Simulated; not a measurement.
# H4Mn4O8, PBE +U: a self-consistent calculation at fixed positions

Program: an electronic-structure code (development build), plane waves with its own PAW datasets. The cell is a known structure type with other elements put in, at an estimated volume. It was generated, and needn't be a real material.

## Input

Lengths are in Å, energies in eV and positions fractional. Keys for the starting density, mixing and convergence are left out.

```yaml
crystal:
  lattice:
    - [6.2755375, 0.0, 0.0]
    - [1.56888488, -6.41396905, 0.0]
    - [0.0, 0.0, -3.96835504]
  atoms:
    - { symbol: H, position: [0.0, 0.0, 0.0], spin: 0.0 }
    - { symbol: H, position: [0.5, 0.0, 0.0], spin: 0.0 }
    - { symbol: H, position: [0.0, 0.0, 0.5], spin: 0.0 }
    - { symbol: H, position: [0.5, 0.0, 0.5], spin: 0.0 }
    - { symbol: Mn, position: [0.1625, 0.35, 0.75], spin: 4.5 }
    - { symbol: Mn, position: [0.6625, 0.35, 0.75], spin: -4.5 }
    - { symbol: Mn, position: [0.3375, 0.65, 0.25], spin: 4.5 }
    - { symbol: Mn, position: [0.8375, 0.65, 0.25], spin: -4.5 }
    - { symbol: O, position: [0.353, 0.588, 0.75], spin: 0.0 }
    - { symbol: O, position: [0.853, 0.588, 0.75], spin: 0.0 }
    - { symbol: O, position: [0.147, 0.412, 0.25], spin: 0.0 }
    - { symbol: O, position: [0.647, 0.412, 0.25], spin: 0.0 }
    - { symbol: O, position: [0.4625, 0.15, 0.75], spin: 0.0 }
    - { symbol: O, position: [0.9625, 0.15, 0.75], spin: 0.0 }
    - { symbol: O, position: [0.0375, 0.85, 0.25], spin: 0.0 }
    - { symbol: O, position: [0.5375, 0.85, 0.25], spin: 0.0 }
kpoints:
  mp_grid: { grid: [3, 3, 5], shift: [0.5, 0.5, 0.0] }
magnetization:
  spin_polarized: true
scf:
  occupations: { method: fermi_dirac }
hamiltonian:
  pseudopotentials: { kind: paw }
  xc: pbe
  hubbard:
    projectors: all-electron-ortho-atomic
    sites: [{ species: Mn, l: d, u: 5.64, j: 0.44 }]
basis:
  ecutwfc: 420
```

## Result

- Free energy: -20190.1592 eV per cell, -1261.8849 eV per atom (its zero depends on the PAW datasets)
- Energy extrapolated to zero smearing: -20190.0944 eV per cell
- Valence electrons: 112
- k-points at the start of the run: 15
- Spin: collinear
- Total spin moment of the cell: about -16.0 μB

Electrons near each atom are the smooth valence density's integral over a sphere (radii in Å: H 0.66, Mn 1.40, O 0.95). The spheres may overlap, only waves up to 11 Å⁻¹ are summed, and the values aren't ionic charges. The spin moments are the program's own, from other spheres that don't overlap.

| Atom | Electrons | Spin moment, μB |
|---|---|---|
| H 1 | 0.57 | -0.01 |
| H 2 | 0.57 | -0.01 |
| H 3 | 0.57 | -0.01 |
| H 4 | 0.57 | -0.01 |
| Mn 5 | 14.53 | -3.75 |
| Mn 6 | 14.53 | -3.75 |
| Mn 7 | 14.53 | -3.75 |
| Mn 8 | 14.53 | -3.75 |
| O 9 | 5.64 | 0.26 |
| O 10 | 5.64 | 0.26 |
| O 11 | 5.64 | 0.26 |
| O 12 | 5.64 | 0.26 |
| O 13 | 5.69 | 0.05 |
| O 14 | 5.69 | 0.05 |
| O 15 | 5.69 | 0.05 |
| O 16 | 5.69 | 0.05 |

Long-wave Fourier components of the smooth valence density, as its integral over the cell times exp(-iG·r), in electrons:

| h k l | d, Å | Re | Im |
|---|---|---|---|
| 0 1 0 | 6.414 | -34.3 | 0.00 |
| 0 1 1 | 3.375 | 40.6 | 0.00 |
| 0 1 -1 | 3.375 | -40.6 | 0.00 |
| 0 2 0 | 3.207 | -8.39 | 0.00 |
| 2 1 0 | 3.048 | -5.47 | 0.00 |
| 2 0 0 | 3.048 | -5.47 | 0.00 |
| 2 2 0 | 2.530 | 51.9 | 0.00 |
| 2 -1 0 | 2.530 | 51.9 | 0.00 |
| 0 2 1 | 2.494 | -5.94 | 0.00 |
| 0 2 -1 | 2.494 | 5.94 | 0.00 |
| 2 1 1 | 2.417 | -10.3 | 0.00 |
| 2 1 -1 | 2.417 | 10.3 | 0.00 |
| 2 0 1 | 2.417 | 10.3 | 0.00 |
| 2 0 -1 | 2.417 | -10.3 | 0.00 |

This state isn't known to be the ground state.
